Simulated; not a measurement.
# LaO4BrBi2, r2SCAN: a self-consistent calculation at fixed positions

Program: an electronic-structure code (development build), plane waves with its own PAW datasets. The cell is a known structure type with other elements put in, at an estimated volume. It was generated, and needn't be a real material.

## Input

Lengths are in Å, energies in eV and positions fractional. Keys for the starting density, mixing and convergence are left out.

```yaml
crystal:
  lattice:
    - [3.937807, 0.0, 0.0]
    - [0.0, 3.937807, 0.0]
    - [0.0, 0.0, 9.29329]
  atoms:
    - { symbol: La, position: [0.0, 0.0, 0.0] }
    - { symbol: O, position: [0.5, 0.0, 0.846] }
    - { symbol: O, position: [0.0, 0.5, 0.846] }
    - { symbol: O, position: [0.5, 0.0, 0.154] }
    - { symbol: O, position: [0.0, 0.5, 0.154] }
    - { symbol: Br, position: [0.0, 0.0, 0.5] }
    - { symbol: Bi, position: [0.5, 0.5, 0.7271] }
    - { symbol: Bi, position: [0.5, 0.5, 0.2729] }
kpoints:
  mp_grid: { grid: [5, 5, 2], shift: [0.0, 0.0, 0.5] }
magnetization:
  spin_polarized: false
scf:
  occupations: { method: fermi_dirac }
  lower_state_search: "off"
hamiltonian:
  pseudopotentials: { kind: paw }
  xc: r2scan
basis:
  ecutwfc: 500
```

## Result

- Free energy: -36160.3885 eV per cell, -4520.0486 eV per atom (its zero depends on the PAW datasets)
- Energy extrapolated to zero smearing: -36160.3885 eV per cell
- Valence electrons: 72
- k-points at the start of the run: 6
- Spin: not polarised

Electrons near each atom are the smooth valence density's integral over a sphere (radii in Å: La 1.40, O 0.95, Br 1.40, Bi 1.40). The spheres may overlap, only waves up to 11 Å⁻¹ are summed, and the values aren't ionic charges.

| Atom | Electrons |
|---|---|
| La 1 | 8.33 |
| O 2 | 5.73 |
| O 3 | 5.73 |
| O 4 | 5.73 |
| O 5 | 5.73 |
| Br 6 | 6.10 |
| Bi 7 | 12.66 |
| Bi 8 | 12.66 |

Long-wave Fourier components of the smooth valence density, as its integral over the cell times exp(-iG·r), in electrons:

| h k l | d, Å | Re | Im |
|---|---|---|---|
| 0 0 1 | 9.293 | 12.6 | 0.00 |
| 0 0 2 | 4.647 | -16.9 | 0.00 |
| 0 1 0 | 3.938 | -9.42 | 0.00 |
| 1 0 0 | 3.938 | -9.42 | 0.00 |
| 0 1 1 | 3.626 | 4.31 | 0.00 |
| 0 1 -1 | 3.626 | 4.31 | 0.00 |
| 1 0 1 | 3.626 | 4.31 | 0.00 |
| 1 0 -1 | 3.626 | 4.31 | 0.00 |
| 0 0 3 | 3.098 | -10.0 | 0.00 |
| 0 1 2 | 3.004 | 22.0 | 0.00 |
| 0 1 -2 | 3.004 | 22.0 | 0.00 |
| 1 0 2 | 3.004 | 22.0 | 0.00 |
| 1 0 -2 | 3.004 | 22.0 | 0.00 |
| 1 1 0 | 2.784 | 3.12 | 0.00 |

This state isn't known to be the ground state.
